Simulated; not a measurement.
# RhSm, PBE: a self-consistent calculation at fixed positions

Program: an electronic-structure code (development build), plane waves with its own PAW datasets. The cell matches entry 2310183 of the Crystallography Open Database, at 1.026 times its volume per atom.

## Input

Lengths are in Å, energies in eV and positions fractional. Keys for the starting density, mixing and convergence are left out.

```yaml
crystal:
  lattice:
    - [3.49378865, 0.0, 0.0]
    - [0.0, 3.49378865, 0.0]
    - [0.0, 0.0, 3.49378865]
  atoms:
    - { symbol: Rh, position: [0.0, 0.0, 0.0] }
    - { symbol: Sm, position: [0.5, 0.5, 0.5] }
kpoints:
  mp_grid: { grid: [5, 5, 5], shift: [0.0, 0.0, 0.0] }
magnetization:
  spin_polarized: true
scf:
  occupations: { method: fermi_dirac, width: 0.0104 }
hamiltonian:
  pseudopotentials: { kind: paw }
  xc: pbe
basis:
  ecutwfc: 420
```

## Result

- Free energy: -14648.2666 eV per cell, -7324.1333 eV per atom (its zero depends on the PAW datasets)
- Energy extrapolated to zero smearing: -14648.2653 eV per cell
- Valence electrons: 33
- k-points at the start of the run: 10
- Spin: collinear
- Total spin moment of the cell: about 5.3 μB

Electrons near each atom are the smooth valence density's integral over a sphere (radii in Å: Rh 1.40, Sm 1.40). The spheres may overlap, only waves up to 11 Å⁻¹ are summed, and the values aren't ionic charges. The spin moments are the program's own, from other spheres that don't overlap.

| Atom | Electrons | Spin moment, μB |
|---|---|---|
| Rh 1 | 16.18 | -0.29 |
| Sm 2 | 13.84 | 5.41 |

Long-wave Fourier components of the smooth valence density, as its integral over the cell times exp(-iG·r), in electrons:

| h k l | d, Å | Re | Im |
|---|---|---|---|
| 0 0 1 | 3.494 | 2.10 | 0.00 |
| 0 1 0 | 3.494 | 2.10 | 0.00 |
| 1 0 0 | 3.494 | 2.10 | 0.00 |
| 0 1 1 | 2.470 | 15.9 | 0.00 |
| 0 1 -1 | 2.470 | 15.9 | 0.00 |
| 1 0 1 | 2.470 | 15.9 | 0.00 |
| 1 0 -1 | 2.470 | 15.9 | 0.00 |
| 1 1 0 | 2.470 | 15.9 | 0.00 |
| 1 -1 0 | 2.470 | 15.9 | 0.00 |
| 1 1 1 | 2.017 | 1.48 | 0.00 |
| 1 1 -1 | 2.017 | 1.48 | 0.00 |
| 1 -1 1 | 2.017 | 1.48 | 0.00 |
| 1 -1 -1 | 2.017 | 1.48 | 0.00 |
| 0 0 2 | 1.747 | 9.17 | 0.00 |

This state isn't known to be the ground state. An open f shell has many self-consistent states, and a run often ends in a higher one.
